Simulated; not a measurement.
# Ag4Ge2As4, RPBE with spin-orbit coupling: a self-consistent calculation at fixed positions

Program: an electronic-structure code (development build), plane waves with its own PAW datasets. The cell is a known structure type with other elements put in, at an estimated volume. It was generated, and needn't be a real material.

## Input

Lengths are in Å, energies in eV and positions fractional. Keys for the starting density, mixing and convergence are left out.

```yaml
crystal:
  lattice:
    - [0.0, 0.0, 5.858675]
    - [5.946358, -3.144072, 2.929337]
    - [5.946358, 3.144072, -2.929337]
  atoms:
    - { symbol: Ag, position: [0.337, 0.0186, 0.6926] }
    - { symbol: Ag, position: [0.663, 0.9814, 0.3074] }
    - { symbol: Ag, position: [0.163, 0.6926, 0.0186] }
    - { symbol: Ag, position: [0.837, 0.3074, 0.9814] }
    - { symbol: Ge, position: [0.25, 0.5, 0.5] }
    - { symbol: Ge, position: [0.75, 0.5, 0.5] }
    - { symbol: As, position: [0.3269, 0.7761, 0.4299] }
    - { symbol: As, position: [0.6731, 0.2239, 0.5701] }
    - { symbol: As, position: [0.1731, 0.4299, 0.7761] }
    - { symbol: As, position: [0.8269, 0.5701, 0.2239] }
kpoints:
  mp_grid: { grid: [4, 3, 3], shift: [0.0, 0.0, 0.0] }
magnetization:
  noncollinear: true
  spin_orbit: true
scf:
  occupations: { method: cold, width: 0.1569 }
hamiltonian:
  pseudopotentials: { kind: paw_fr }
  xc: rpbe
basis:
  ecutwfc: 420
```

## Result

- Free energy: -58445.9810 eV per cell, -5844.5981 eV per atom (its zero depends on the PAW datasets)
- Energy extrapolated to zero smearing: -58445.9882 eV per cell
- Valence electrons: 164
- k-points at the start of the run: 14
- Spin: spinor wavefunctions, with every site's spin moment under 0.01 μB

Electrons near each atom are the smooth valence density's integral over a sphere (radii in Å: Ag 1.40, Ge 1.40, As 1.40). The spheres may overlap, only waves up to 11 Å⁻¹ are summed, and the values aren't ionic charges.

| Atom | Electrons |
|---|---|
| Ag 1 | 17.84 |
| Ag 2 | 17.84 |
| Ag 3 | 17.84 |
| Ag 4 | 17.84 |
| Ge 5 | 13.94 |
| Ge 6 | 13.94 |
| As 7 | 14.40 |
| As 8 | 14.40 |
| As 9 | 14.40 |
| As 10 | 14.40 |

Long-wave Fourier components of the smooth valence density, as its integral over the cell times exp(-iG·r), in electrons:

| h k l | d, Å | Re | Im |
|---|---|---|---|
| 0 1 1 | 5.946 | 23.1 | 0.00 |
| 0 0 1 | 5.559 | -22.6 | 0.00 |
| 0 1 0 | 5.559 | -22.6 | 0.00 |
| 1 1 1 | 3.477 | 8.51 | 0.00 |
| 1 0 -2 | 3.477 | 8.51 | 0.00 |
| 1 2 0 | 3.477 | -8.51 | 0.00 |
| 1 -1 -1 | 3.477 | -8.51 | 0.00 |
| 0 1 2 | 3.353 | -39.0 | 0.00 |
| 0 2 1 | 3.353 | -39.0 | 0.00 |
| 0 1 -1 | 3.144 | -27.6 | 0.00 |
| 0 2 2 | 2.973 | -59.0 | 0.00 |
| 2 1 -1 | 2.929 | 70.5 | 0.00 |
| 0 0 2 | 2.780 | 17.9 | 0.00 |
| 0 2 0 | 2.780 | 17.9 | 0.00 |

This state isn't known to be the ground state.
